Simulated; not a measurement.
# Cs2Br6Re, r2SCAN: a self-consistent calculation at fixed positions

Program: an electronic-structure code (development build), plane waves with its own PAW datasets. The cell is a known structure type with other elements put in, then strained and with its atoms displaced. It was generated, and needn't be a real material.

## Input

Lengths are in Å, energies in eV and positions fractional. Keys for the starting density, mixing and convergence are left out.

```yaml
crystal:
  lattice:
    - [0.068876, 5.363081, 5.485185]
    - [5.280861, 0.15254, 5.40152]
    - [5.412315, 5.410871, 0.021086]
  atoms:
    - { symbol: Cs, position: [0.239709, 0.248789, 0.251601] }
    - { symbol: Cs, position: [0.709706, 0.824275, 0.706334] }
    - { symbol: Br, position: [0.762463, 0.198485, 0.245005] }
    - { symbol: Br, position: [0.28874, 0.723408, 0.249435] }
    - { symbol: Br, position: [0.196027, 0.786979, 0.75317] }
    - { symbol: Br, position: [0.789247, 0.262404, 0.72473] }
    - { symbol: Br, position: [0.224923, 0.210952, 0.777106] }
    - { symbol: Br, position: [0.814746, 0.712655, 0.216901] }
    - { symbol: Re, position: [0.014812, 0.002822, 0.962803] }
kpoints:
  mp_grid: { grid: [3, 3, 3], shift: [0.5, 0.0, 0.5] }
magnetization:
  spin_polarized: true
scf:
  occupations: { method: fermi_dirac }
hamiltonian:
  pseudopotentials: { kind: paw }
  xc: r2scan
basis:
  ecutwfc: 500
```

## Result

- Free energy: -39019.4962 eV per cell, -4335.4996 eV per atom (its zero depends on the PAW datasets)
- Energy extrapolated to zero smearing: -39019.4960 eV per cell
- Valence electrons: 75
- k-points at the start of the run: 14
- Spin: collinear
- Total spin moment of the cell: about 3.0 μB

Electrons near each atom are the smooth valence density's integral over a sphere (radii in Å: Cs 1.40, Br 1.40, Re 1.40). The spheres may overlap, only waves up to 11 Å⁻¹ are summed, and the values aren't ionic charges. The spin moments are the program's own, from other spheres that don't overlap.

| Atom | Electrons | Spin moment, μB |
|---|---|---|
| Cs 1 | 6.69 | 0.01 |
| Cs 2 | 6.70 | 0.01 |
| Br 3 | 6.15 | 0.05 |
| Br 4 | 6.04 | -0.01 |
| Br 5 | 6.31 | 0.09 |
| Br 6 | 6.16 | 0.03 |
| Br 7 | 6.32 | 0.08 |
| Br 8 | 6.12 | 0.03 |
| Re 9 | 13.62 | 1.67 |

Long-wave Fourier components of the smooth valence density, as the integral over the cell of the density times exp(-iG·r), in electrons:

| h k l | d, Å | Re | Im |
|---|---|---|---|
| 1 1 1 | 6.273 | 15.3 | 1.75 |
| 0 0 1 | 6.240 | 12.0 | 2.36 |
| 1 0 0 | 6.162 | 16.9 | -1.41 |
| 0 1 0 | 6.036 | 17.3 | -0.67 |
| 1 1 0 | 5.432 | 10.7 | -1.93 |
| 0 1 1 | 5.309 | 10.2 | 7.25 |
| 1 0 1 | 5.307 | 10.9 | 0.38 |
| 2 1 1 | 3.834 | 11.0 | 7.58 |
| 1 1 2 | 3.826 | 9.70 | 5.27 |
| 1 0 -1 | 3.820 | 10.8 | -5.51 |
| 1 2 1 | 3.774 | 11.3 | -5.60 |
| 0 1 -1 | 3.759 | 9.13 | -6.49 |
| 1 -1 0 | 3.684 | 9.68 | 1.28 |
| 2 2 1 | 3.280 | 9.50 | -0.56 |

This state isn't known to be the ground state.
